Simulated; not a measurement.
# FeAlF5, r2SCAN with spin-orbit coupling: a self-consistent calculation at fixed positions

Program: an electronic-structure code (development build), plane waves with its own PAW datasets. The cell is strained, with displaced atoms. It was generated, and needn't be a real material.

## Input

Lengths are in Å, energies in eV and positions fractional. Keys for the starting density, mixing and convergence are left out.

```yaml
crystal:
  lattice:
    - [0.043474, 0.002969, 3.503712]
    - [3.704329, -3.007901, 1.79466]
    - [3.717101, 3.075263, -1.703875]
  atoms:
    - { symbol: Fe, position: [0.996486, 0.014236, 0.066194], spin: 4, spin_axis: [-0.89174, -0.45217, -0.01821] }
    - { symbol: Al, position: [0.016703, 0.524622, 0.512049] }
    - { symbol: F, position: [0.946695, 0.752243, 0.715892] }
    - { symbol: F, position: [0.925768, 0.282458, 0.214601] }
    - { symbol: F, position: [0.456224, 0.531987, 0.506967] }
    - { symbol: F, position: [0.686863, 0.768116, 0.195728] }
    - { symbol: F, position: [0.337474, 0.201089, 0.835865] }
kpoints:
  mp_grid: { grid: [6, 4, 4], shift: [0.0, 0.5, 0.5] }
magnetization:
  noncollinear: true
  spin_orbit: true
scf:
  occupations: { method: fermi_dirac }
hamiltonian:
  pseudopotentials: { kind: paw_fr }
  xc: r2scan
basis:
  ecutwfc: 500
```

## Result

- Free energy: -9078.5597 eV per cell, -1296.9371 eV per atom (its zero depends on the PAW datasets)
- Energy extrapolated to zero smearing: -9078.5596 eV per cell
- Valence electrons: 54
- k-points at the start of the run: 96
- Spin: spinor wavefunctions
- Total spin moment of the cell: about (-3.6, -1.8, -0.1) μB

Electrons near each atom are the smooth valence density's integral over a sphere (radii in Å: Fe 1.40, Al 1.40, F 0.96). The spheres may overlap, only waves up to 11 Å⁻¹ are summed, and the values aren't ionic charges. The spin moments are the program's own, under a smooth weight round each atom that overlaps its neighbours', so an atom can show some of a neighbour's spin and they needn't add up to the total.

| Atom | Electrons | Spin moment (x, y, z), μB |
|---|---|---|
| Fe 1 | 16.48 | -3.09, -1.57, -0.06 |
| Al 2 | 5.82 | -0.02, -0.01, 0.00 |
| F 3 | 6.86 | -0.05, -0.03, 0.00 |
| F 4 | 6.97 | -0.64, -0.33, -0.01 |
| F 5 | 6.92 | -0.01, 0.00, 0.00 |
| F 6 | 6.85 | -0.19, -0.10, 0.00 |
| F 7 | 6.78 | -0.18, -0.09, 0.00 |

Long-wave Fourier components of the smooth valence density, as its integral over the cell times exp(-iG·r), in electrons:

| h k l | d, Å | Re | Im |
|---|---|---|---|
| 0 0 1 | 4.748 | 10.1 | -5.49 |
| 0 1 0 | 4.663 | 7.35 | 0.74 |
| 0 1 1 | 3.709 | 17.2 | -9.13 |
| 1 1 0 | 3.198 | 5.54 | -0.46 |
| 1 0 -1 | 3.138 | 3.43 | 6.32 |
| 0 1 -1 | 3.043 | 18.4 | -2.62 |
| 1 0 0 | 3.038 | 11.6 | 3.37 |
| 1 1 -1 | 3.034 | 14.7 | 3.68 |
| 1 1 1 | 2.386 | -10.4 | -9.04 |
| 0 0 2 | 2.374 | -3.20 | -10.5 |
| 1 2 0 | 2.363 | -3.66 | -2.81 |
| 1 0 -2 | 2.335 | -11.0 | 5.57 |
| 0 2 0 | 2.332 | -3.42 | -3.35 |
| 1 -1 -1 | 2.316 | -6.63 | 0.22 |

This state isn't known to be the ground state.
